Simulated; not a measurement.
# RhH3, r2SCAN: a self-consistent calculation at fixed positions

Program: an electronic-structure code (development build), plane waves with its own PAW datasets. The system is an isolated atom, molecule or cluster in a periodic box.

## Input

Lengths are in Å, energies in eV and positions fractional. Keys for the starting density, mixing and convergence are left out.

```yaml
crystal:
  lattice:
    - [14.434889, 0.0, 0.0]
    - [0.0, 14.434889, 0.0]
    - [0.0, 0.0, 14.434889]
  atoms:
    - { symbol: Rh, position: [0.5, 0.5, 0.5], spin: 1 }
    - { symbol: H, position: [0.61172167, 0.5, 0.54589714] }
    - { symbol: H, position: [0.444139165, 0.596753804, 0.54589714] }
    - { symbol: H, position: [0.444139165, 0.403246196, 0.54589714] }
kpoints:
  mp_grid: { grid: [1, 1, 1], shift: [0.0, 0.0, 0.0] }
magnetization:
  spin_polarized: true
scf:
  occupations: { method: fermi_dirac }
hamiltonian:
  pseudopotentials: { kind: paw }
  xc: r2scan
basis:
  ecutwfc: 500
```

## Result

- Free energy: -6458.4864 eV per cell, -1614.6216 eV per atom (its zero depends on the PAW datasets)
- Energy extrapolated to zero smearing: -6458.4863 eV per cell
- Valence electrons: 20
- k-points at the start of the run: 1
- Spin: collinear, with every site's spin moment under 0.01 μB

Electrons near each atom are the smooth valence density's integral over a sphere (radii in Å: Rh 1.40, H 0.66). The spheres may overlap, only waves up to 11 Å⁻¹ are summed, and the values aren't ionic charges.

| Atom | Electrons |
|---|---|
| Rh 1 | 16.04 |
| H 2 | 0.59 |
| H 3 | 0.59 |
| H 4 | 0.59 |

Long-wave Fourier components of the smooth valence density, as its integral over the cell times exp(-iG·r), in electrons:

| h k l | d, Å | Re | Im |
|---|---|---|---|
| 0 0 1 | 14.435 | -19.4 | 0.99 |
| 0 1 0 | 14.435 | -19.2 | 0.00 |
| 1 0 0 | 14.435 | -19.2 | -0.04 |
| 0 1 1 | 10.207 | 18.7 | -0.86 |
| 0 1 -1 | 10.207 | 18.7 | 0.86 |
| 1 0 1 | 10.207 | 18.7 | -0.82 |
| 1 0 -1 | 10.207 | 18.7 | 0.90 |
| 1 1 0 | 10.207 | 18.5 | -0.08 |
| 1 -1 0 | 10.207 | 18.5 | -0.08 |
| 1 1 1 | 8.334 | -17.9 | 0.82 |
| 1 1 -1 | 8.334 | -18.0 | -0.67 |
| 1 -1 1 | 8.334 | -17.9 | 0.82 |
| 1 -1 -1 | 8.334 | -18.0 | -0.67 |
| 0 0 2 | 7.217 | 17.8 | -1.76 |

This state isn't known to be the ground state.
